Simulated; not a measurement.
# ClSr, PBE: a self-consistent calculation at fixed positions

Program: an electronic-structure code (development build), plane waves with its own PAW datasets. The system is an isolated atom, molecule or cluster in a periodic box.

## Input

Lengths are in Å, energies in eV and positions fractional. Keys for the starting density, mixing and convergence are left out.

```yaml
crystal:
  lattice:
    - [9.386046, 0.0, 0.0]
    - [0.0, 12.664695, 0.0]
    - [0.0, 0.0, 10.096743]
  atoms:
    - { symbol: Cl, position: [0.443924, 0.371169, 0.937766] }
    - { symbol: Sr, position: [0.368518, 0.649822, 0.99369] }
kpoints:
  mp_grid: { grid: [1, 1, 1], shift: [0.0, 0.0, 0.0] }
magnetization:
  spin_polarized: false
scf:
  occupations: { method: gaussian, width: 0.1721 }
  lower_state_search: "off"
hamiltonian:
  pseudopotentials: { kind: paw }
  xc: pbe
basis:
  ecutwfc: 420
```

## Result

- Free energy: -4623.4596 eV per cell, -2311.7298 eV per atom (its zero depends on the PAW datasets)
- Energy extrapolated to zero smearing: -4623.4110 eV per cell
- Valence electrons: 17
- k-points at the start of the run: 1
- Spin: not polarised

Electrons near each atom are the smooth valence density's integral over a sphere (radii in Å: Cl 1.28, Sr 1.40). The spheres may overlap, only waves up to 11 Å⁻¹ are summed, and the values aren't ionic charges.

| Atom | Electrons |
|---|---|
| Cl 1 | 6.09 |
| Sr 2 | 7.84 |

Long-wave Fourier components of the smooth valence density, as its integral over the cell times exp(-iG·r), in electrons:

| h k l | d, Å | Re | Im |
|---|---|---|---|
| 0 1 0 | 12.665 | -10.2 | 1.88 |
| 0 0 1 | 10.097 | 15.1 | 3.04 |
| 1 0 0 | 9.386 | -12.3 | -8.65 |
| 0 1 1 | 7.895 | -7.51 | 0.08 |
| 0 1 -1 | 7.895 | -10.7 | 4.06 |
| 1 1 0 | 7.541 | 10.7 | 5.20 |
| 1 -1 0 | 7.541 | 4.45 | 4.93 |
| 1 0 1 | 6.875 | -9.89 | -10.4 |
| 1 0 -1 | 6.875 | -12.1 | -5.32 |
| 0 2 0 | 6.332 | -2.64 | -0.79 |
| 1 1 1 | 6.042 | 7.62 | 5.66 |
| 1 1 -1 | 6.042 | 11.9 | 3.16 |
| 1 -1 1 | 6.042 | 4.47 | 6.90 |
| 1 -1 -1 | 6.042 | 2.98 | 2.71 |

This state isn't known to be the ground state.
